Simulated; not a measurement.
# PrFe2O4, PBE: a self-consistent calculation at fixed positions

Program: an electronic-structure code (development build), plane waves with its own PAW datasets. The cell is a known structure type with other elements put in, then strained and with its atoms displaced. It was generated, and needn't be a real material.

## Input

Lengths are in Å, energies in eV and positions fractional. Keys for the starting density, mixing and convergence are left out.

```yaml
crystal:
  lattice:
    - [3.508799, -0.031395, -0.044539]
    - [-1.781588, 3.126289, -0.01064]
    - [-1.871121, 0.960703, 8.534083]
  atoms:
    - { symbol: Pr, position: [0.04454, 0.995453, 0.011151] }
    - { symbol: Fe, position: [0.165627, 0.747451, 0.654] }
    - { symbol: Fe, position: [0.734298, 0.197287, 0.374664] }
    - { symbol: O, position: [0.318262, 0.68711, 0.901086] }
    - { symbol: O, position: [0.726856, 0.347583, 0.109666] }
    - { symbol: O, position: [0.088545, 0.87222, 0.367032] }
    - { symbol: O, position: [0.817935, 0.057902, 0.625007] }
kpoints:
  mp_grid: { grid: [6, 6, 2], shift: [0.5, 0.0, 0.5] }
magnetization:
  spin_polarized: false
scf:
  occupations: { method: fermi_dirac }
  lower_state_search: "off"
hamiltonian:
  pseudopotentials: { kind: paw }
  xc: pbe
basis:
  ecutwfc: 420
```

## Result

- Free energy: -18164.7886 eV per cell, -2594.9698 eV per atom (its zero depends on the PAW datasets)
- Energy extrapolated to zero smearing: -18164.4662 eV per cell
- Valence electrons: 69
- k-points at the start of the run: 36
- Spin: not polarised

Electrons near each atom are the smooth valence density's integral over a sphere (radii in Å: Pr 1.40, Fe 1.40, O 0.95). The spheres may overlap, only waves up to 11 Å⁻¹ are summed, and the values aren't ionic charges.

| Atom | Electrons |
|---|---|
| Pr 1 | 10.81 |
| Fe 2 | 15.50 |
| Fe 3 | 15.54 |
| O 4 | 5.72 |
| O 5 | 5.75 |
| O 6 | 5.56 |
| O 7 | 5.57 |

Long-wave Fourier components of the smooth valence density, as its integral over the cell times exp(-iG·r), in electrons:

| h k l | d, Å | Re | Im |
|---|---|---|---|
| 0 0 1 | 8.519 | -6.68 | 0.42 |
| 0 0 2 | 4.260 | 5.57 | -0.48 |
| 0 1 0 | 3.095 | 12.4 | 2.94 |
| 1 -1 -1 | 3.061 | 17.1 | 0.60 |
| 0 1 1 | 3.006 | -23.6 | -1.07 |
| 1 0 0 | 2.999 | 13.1 | 2.01 |
| 1 -1 0 | 2.986 | -20.7 | -4.39 |
| 1 0 -1 | 2.972 | -19.5 | -8.06 |
| 0 0 3 | 2.840 | 26.8 | -5.40 |
| 0 1 -1 | 2.820 | 12.2 | 2.58 |
| 1 -1 -2 | 2.787 | 11.8 | 2.74 |
| 1 0 1 | 2.705 | 12.5 | -1.82 |
| 1 0 -2 | 2.646 | 7.28 | 7.69 |
| 0 1 2 | 2.631 | 11.8 | -0.52 |

This state isn't known to be the ground state.
